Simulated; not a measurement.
# Cu2Cl2O2, r2SCANh: a self-consistent calculation at fixed positions

Program: an electronic-structure code (development build), plane waves with its own PAW datasets. The cell is a known structure type with other elements put in, at an estimated volume. It was generated, and needn't be a real material.

## Input

Lengths are in Å, energies in eV and positions fractional. Keys for the starting density, mixing and convergence are left out.

```yaml
crystal:
  lattice:
    - [3.704053, 0.0, 0.0]
    - [0.0, 3.30335, 0.0]
    - [0.0, 0.0, 7.8479]
  atoms:
    - { symbol: Cu, position: [0.0, 0.5, 0.122], spin: 1.0 }
    - { symbol: Cu, position: [0.5, 0.0, 0.878], spin: 1.0 }
    - { symbol: Cl, position: [0.0, 0.0, 0.32] }
    - { symbol: Cl, position: [0.5, 0.5, 0.68] }
    - { symbol: O, position: [0.0, 0.0, 0.935] }
    - { symbol: O, position: [0.5, 0.5, 0.065] }
kpoints:
  mp_grid: { grid: [5, 5, 3], shift: [0, 0, 0] }
magnetization:
  spin_polarized: true
scf:
  occupations: { method: gaussian, width: 0.0423 }
hamiltonian:
  pseudopotentials: { kind: paw }
  xc: r2scanh
basis:
  ecutwfc: 500
```

## Result

- Free energy: -16561.6593 eV per cell, -2760.2765 eV per atom (its zero depends on the PAW datasets)
- Energy extrapolated to zero smearing: -16561.6593 eV per cell
- Valence electrons: 64
- k-points at the start of the run: 18
- Spin: collinear
- Total spin moment of the cell: about 4.0 μB

Electrons near each atom are the smooth valence density's integral over a sphere (radii in Å: Cu 1.40, Cl 1.28, O 0.95). The spheres may overlap, only waves up to 11 Å⁻¹ are summed, and the values aren't ionic charges. The spin moments are the program's own, from other spheres that don't overlap.

| Atom | Electrons | Spin moment, μB |
|---|---|---|
| Cu 1 | 18.97 | 0.98 |
| Cu 2 | 18.97 | 0.98 |
| Cl 3 | 6.22 | 0.28 |
| Cl 4 | 6.22 | 0.28 |
| O 5 | 5.63 | 0.67 |
| O 6 | 5.63 | 0.67 |

Long-wave Fourier components of the smooth valence density, as its integral over the cell times exp(-iG·r), in electrons:

| h k l | d, Å | Re | Im |
|---|---|---|---|
| 0 0 1 | 7.848 | 31.1 | 0.00 |
| 0 0 2 | 3.924 | 2.09 | 0.00 |
| 1 0 1 | 3.350 | 0.00 | -24.2 |
| 1 0 -1 | 3.350 | 0.00 | 24.2 |
| 0 1 1 | 3.045 | 0.00 | 17.1 |
| 0 1 -1 | 3.045 | 0.00 | -17.1 |
| 1 0 2 | 2.693 | 0.00 | -16.9 |
| 1 0 -2 | 2.693 | 0.00 | 16.9 |
| 0 0 3 | 2.616 | -9.80 | 0.00 |
| 0 1 2 | 2.527 | 0.00 | 36.0 |
| 0 1 -2 | 2.527 | 0.00 | -36.0 |
| 1 1 0 | 2.465 | -13.5 | 0.00 |
| 1 -1 0 | 2.465 | -13.5 | 0.00 |
| 1 1 1 | 2.352 | -13.4 | 0.00 |

This state isn't known to be the ground state.
